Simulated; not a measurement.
# Na8Ag4As4, PBE: a self-consistent calculation at fixed positions

Program: an electronic-structure code (development build), plane waves with its own PAW datasets. The cell is a slab in vacuum. It was generated, and needn't be a real material.

## Input

Lengths are in Å, energies in eV and positions fractional. Keys for the starting density, mixing and convergence are left out.

```yaml
crystal:
  lattice:
    - [5.942587, 0.0, 0.0]
    - [1.111164, 5.617409, 0.0]
    - [0.0, 0.0, 27.3119413]
  atoms:
    - { symbol: Na, position: [0.749093, 0.001012, 0.42512033] }
    - { symbol: Na, position: [0.664385, 0.994667, 0.62664955] }
    - { symbol: Na, position: [0.341046, 0.047651, 0.31867233] }
    - { symbol: Na, position: [0.316434, 0.039004, 0.5149133] }
    - { symbol: Na, position: [0.93996, 0.684703, 0.33126621] }
    - { symbol: Na, position: [0.950622, 0.691183, 0.53261824] }
    - { symbol: Na, position: [0.054661, 0.303665, 0.43467905] }
    - { symbol: Na, position: [0.009593, 0.363733, 0.63474055] }
    - { symbol: Ag, position: [0.470453, 0.514303, 0.48959205] }
    - { symbol: Ag, position: [0.525366, 0.519481, 0.68878082] }
    - { symbol: Ag, position: [0.51898, 0.458405, 0.37131411] }
    - { symbol: Ag, position: [0.500305, 0.505629, 0.57133769] }
    - { symbol: As, position: [0.251934, 0.827108, 0.43248201] }
    - { symbol: As, position: [0.220867, 0.875755, 0.6292743] }
    - { symbol: As, position: [0.794867, 0.21348, 0.31121918] }
    - { symbol: As, position: [0.82903, 0.227259, 0.52337762] }
kpoints:
  mp_grid: { grid: [3, 3, 1], shift: [0.0, 0.5, 0.0] }
magnetization:
  spin_polarized: false
scf:
  occupations: { method: cold, width: 0.0182 }
  lower_state_search: "off"
hamiltonian:
  pseudopotentials: { kind: paw }
  xc: pbe
efield:
  axis: 3
  dipole_correction: true
basis:
  ecutwfc: 420
```

## Result

- Free energy: -61678.7556 eV per cell, -3854.9222 eV per atom (its zero depends on the PAW datasets)
- Energy extrapolated to zero smearing: -61678.7556 eV per cell
- Valence electrons: 208
- k-points at the start of the run: 5
- Spin: not polarised

Electrons near each atom are the smooth valence density's integral over a sphere (radii in Å: Na 1.40, Ag 1.40, As 1.40). The spheres may overlap, only waves up to 11 Å⁻¹ are summed, and the values aren't ionic charges.

| Atom | Electrons |
|---|---|
| Na 1 | 8.28 |
| Na 2 | 8.25 |
| Na 3 | 8.20 |
| Na 4 | 8.38 |
| Na 5 | 8.23 |
| Na 6 | 8.28 |
| Na 7 | 8.32 |
| Na 8 | 8.23 |
| Ag 9 | 18.36 |
| Ag 10 | 17.86 |
| Ag 11 | 17.99 |
| Ag 12 | 18.26 |
| As 13 | 14.01 |
| As 14 | 13.80 |
| As 15 | 13.87 |
| As 16 | 14.03 |

Long-wave Fourier components of the smooth valence density, as the integral over the cell of the density times exp(-iG·r), in electrons:

| h k l | d, Å | Re | Im |
|---|---|---|---|
| 0 0 1 | 27.312 | -154 | -3.98 |
| 0 0 2 | 13.656 | 44.6 | 0.94 |
| 0 0 3 | 9.104 | 25.9 | 6.54 |
| 0 0 4 | 6.828 | -18.5 | -9.11 |
| 1 0 0 | 5.830 | -35.5 | 2.83 |
| 1 0 1 | 5.701 | 32.6 | -8.83 |
| 1 0 -1 | 5.701 | 16.9 | 14.0 |
| 0 1 0 | 5.617 | -28.1 | -8.12 |
| 0 1 1 | 5.502 | 7.28 | -9.02 |
| 0 1 -1 | 5.502 | 33.5 | 16.4 |
| 0 0 5 | 5.462 | -21.8 | 2.50 |
| 1 0 2 | 5.362 | -8.16 | -4.22 |
| 1 0 -2 | 5.362 | 0.30 | -16.7 |
| 0 1 2 | 5.195 | 3.76 | 10.3 |

This state isn't known to be the ground state.
